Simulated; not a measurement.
# Bi3La2Au2, r2SCAN: a self-consistent calculation at fixed positions

Program: an electronic-structure code (development build), plane waves with its own PAW datasets. The cell is a crystal's, with a point defect. It was generated, and needn't be a real material.

## Input

Lengths are in Å, energies in eV and positions fractional. Keys for the starting density, mixing and convergence are left out.

```yaml
crystal:
  lattice:
    - [4.567822, -0.056346, -0.020028]
    - [-0.056346, 4.565075, 0.020976]
    - [-0.043046, 0.045082, 9.903797]
  atoms:
    - { symbol: Bi, position: [0.729304, 0.762621, 0.188926] }
    - { symbol: La, position: [0.743555, 0.7432, 0.76982] }
    - { symbol: La, position: [0.26573, 0.242303, 0.243507] }
    - { symbol: Bi, position: [0.748265, 0.269156, 0.496548] }
    - { symbol: Bi, position: [0.260741, 0.73516, 0.506149] }
    - { symbol: Au, position: [0.734016, 0.254375, 0.997602] }
    - { symbol: Au, position: [0.243782, 0.734094, 0.007582] }
kpoints:
  mp_grid: { grid: [4, 4, 2], shift: [0.5, 0.5, 0.0] }
magnetization:
  spin_polarized: false
scf:
  occupations: { method: fermi_dirac }
  lower_state_search: "off"
hamiltonian:
  pseudopotentials: { kind: paw }
  xc: r2scan
basis:
  ecutwfc: 500
```

## Result

- Free energy: -76093.6369 eV per cell, -10870.5196 eV per atom (its zero depends on the PAW datasets)
- Energy extrapolated to zero smearing: -76093.5637 eV per cell
- Valence electrons: 105
- k-points at the start of the run: 16
- Spin: not polarised

Electrons near each atom are the smooth valence density's integral over a sphere (radii in Å: Bi 1.40, La 1.40, Au 1.40). The spheres may overlap, only waves up to 11 Å⁻¹ are summed, and the values aren't ionic charges.

| Atom | Electrons |
|---|---|
| Bi 1 | 13.02 |
| La 2 | 8.09 |
| La 3 | 8.24 |
| Bi 4 | 12.94 |
| Bi 5 | 12.94 |
| Au 6 | 17.84 |
| Au 7 | 17.85 |

Long-wave Fourier components of the smooth valence density, as its integral over the cell times exp(-iG·r), in electrons:

| h k l | d, Å | Re | Im |
|---|---|---|---|
| 0 0 1 | 9.903 | 15.1 | -13.4 |
| 0 0 2 | 4.952 | 32.2 | -8.20 |
| 1 0 0 | 4.567 | -4.20 | 10.9 |
| 0 1 0 | 4.564 | -3.40 | 10.9 |
| 1 0 -1 | 4.161 | 2.18 | 2.73 |
| 0 1 1 | 4.159 | -1.53 | 2.96 |
| 1 0 1 | 4.133 | -3.42 | 5.82 |
| 0 1 -1 | 4.131 | 2.79 | 5.52 |
| 1 0 -2 | 3.371 | -1.88 | -6.95 |
| 0 1 2 | 3.371 | 3.28 | -6.77 |
| 1 0 2 | 3.343 | 1.92 | -5.41 |
| 0 1 -2 | 3.341 | -11.3 | -5.85 |
| 0 0 3 | 3.301 | -2.17 | 3.45 |
| 1 -1 0 | 3.269 | -24.8 | 0.52 |

This state isn't known to be the ground state.
